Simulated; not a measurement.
# HoS, a composed functional +U: a self-consistent calculation at fixed positions

Program: an electronic-structure code (development build), plane waves with its own PAW datasets. The cell is a crystal's, with a point defect. It was generated, and needn't be a real material.

## Input

Lengths are in Å, energies in eV and positions fractional. Keys for the starting density, mixing and convergence are left out.

```yaml
crystal:
  lattice:
    - [-0.006462, 2.714899, 2.707882]
    - [2.728922, 0.002235, 2.699185]
    - [2.762445, 2.739725, -0.031289]
  atoms:
    - { symbol: Ho, position: [0.00451, 0.036452, 0.932904], spin: 4.0 }
    - { symbol: S, position: [0.535426, 0.465188, 0.489312], spin: 0.0 }
kpoints:
  mp_grid: { grid: [6, 6, 6], shift: [0.0, 0.0, 0.0] }
magnetization:
  spin_polarized: true
scf:
  occupations: { method: gaussian, width: 0.2689 }
hamiltonian:
  pseudopotentials: { kind: paw }
  xc: { exchange: slater, correlation: none }
  hubbard:
    projectors: all-electron-ortho-atomic
    sites: [{ species: Ho, l: f, u_eff: 5.26 }]
basis:
  ecutwfc: 420
```

## Result

- Free energy: -11754.1346 eV per cell, -5877.0673 eV per atom (its zero depends on the PAW datasets)
- Energy extrapolated to zero smearing: -11754.1067 eV per cell
- Valence electrons: 27
- k-points at the start of the run: 112
- Spin: collinear
- Total spin moment of the cell: about 3.9 μB

Electrons near each atom are the smooth valence density's integral over a sphere (radii in Å: Ho 1.40, S 1.32). The spheres may overlap, only waves up to 11 Å⁻¹ are summed, and the values aren't ionic charges. The spin moments are the program's own, from other spheres that don't overlap.

| Atom | Electrons | Spin moment, μB |
|---|---|---|
| Ho 1 | 18.99 | 3.85 |
| S 2 | 5.52 | -0.02 |

Eigenvalues of the Hubbard occupation matrices (spin up; spin down):

- Ho 1 4f: 1.00 1.00 1.00 1.00 1.00 1.00 1.00; 0.01 0.01 0.01 0.15 1.00 1.00 1.00

Long-wave Fourier components of the smooth valence density, as its integral over the cell times exp(-iG·r), in electrons:

| h k l | d, Å | Re | Im |
|---|---|---|---|
| 0 0 1 | 3.188 | 9.86 | 5.56 |
| 1 0 0 | 3.150 | 11.1 | 0.25 |
| 1 1 1 | 3.140 | 10.8 | 2.09 |
| 0 1 0 | 3.137 | 10.7 | -3.79 |
| 0 1 1 | 2.749 | 14.5 | 3.04 |
| 1 0 1 | 2.726 | 13.7 | 4.45 |
| 1 1 0 | 2.719 | 14.2 | -3.19 |
| 1 0 -1 | 1.947 | 8.73 | -4.08 |
| 1 1 2 | 1.945 | 8.12 | 5.00 |
| 0 1 -1 | 1.933 | 7.71 | -5.23 |
| 1 -1 0 | 1.926 | 9.22 | 1.45 |
| 1 2 1 | 1.919 | 9.38 | -0.37 |
| 2 1 1 | 1.917 | 9.29 | 1.07 |
| 0 1 2 | 1.667 | 5.67 | 4.10 |

This state isn't known to be the ground state. An open f shell has many self-consistent states, and a run often ends in a higher one.
